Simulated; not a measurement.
# SiC, PBE: a self-consistent calculation at fixed positions

Program: an electronic-structure code (development build), plane waves with its own PAW datasets. The system is an isolated atom, molecule or cluster in a periodic box.

## Input

Lengths are in Å, energies in eV and positions fractional. Keys for the starting density, mixing and convergence are left out.

```yaml
crystal:
  lattice:
    - [10.448413, 0.0, 0.0]
    - [0.0, 10.448413, 0.0]
    - [0.0, 0.0, 10.448413]
  atoms:
    - { symbol: Si, position: [0.5, 0.5, 0.423906823], spin: 2.0 }
    - { symbol: C, position: [0.5, 0.5, 0.576093177], spin: 2.0 }
kpoints:
  mp_grid: { grid: [1, 1, 1], shift: [0.0, 0.0, 0.0] }
magnetization:
  spin_polarized: true
scf:
  occupations: { method: fermi_dirac }
hamiltonian:
  pseudopotentials: { kind: paw }
  xc: pbe
basis:
  ecutwfc: 420
```

## Result

- Free energy: -878.8482 eV per cell, -439.4241 eV per atom (its zero depends on the PAW datasets)
- Energy extrapolated to zero smearing: -878.8019 eV per cell
- Valence electrons: 8
- k-points at the start of the run: 1 (the crystal's symmetry wasn't imposed)
- Spin: collinear
- Total spin moment of the cell: about 2.0 μB

Electrons near each atom are the smooth valence density's integral over a sphere (radii in Å: Si 1.40, C 1.06). The spheres may overlap, only waves up to 11 Å⁻¹ are summed, and the values aren't ionic charges. The spin moments are the program's own, from other spheres that don't overlap.

| Atom | Electrons | Spin moment, μB |
|---|---|---|
| Si 1 | 3.62 | 0.06 |
| C 2 | 3.53 | 0.66 |

Long-wave Fourier components of the smooth valence density, as its integral over the cell times exp(-iG·r), in electrons:

| h k l | d, Å | Re | Im |
|---|---|---|---|
| 0 0 1 | 10.448 | -6.55 | 0.27 |
| 0 1 0 | 10.448 | -7.39 | 0.00 |
| 1 0 0 | 10.448 | -7.39 | 0.00 |
| 0 1 1 | 7.388 | 6.06 | -0.32 |
| 0 1 -1 | 7.388 | 6.06 | 0.32 |
| 1 0 1 | 7.388 | 6.06 | -0.32 |
| 1 0 -1 | 7.388 | 6.06 | 0.32 |
| 1 1 0 | 7.388 | 6.77 | 0.00 |
| 1 -1 0 | 7.388 | 6.89 | 0.00 |
| 1 1 1 | 6.032 | -5.56 | 0.37 |
| 1 1 -1 | 6.032 | -5.56 | -0.37 |
| 1 -1 1 | 6.032 | -5.67 | 0.36 |
| 1 -1 -1 | 6.032 | -5.67 | -0.36 |
| 0 0 2 | 5.224 | 3.42 | -0.82 |

This state isn't known to be the ground state.
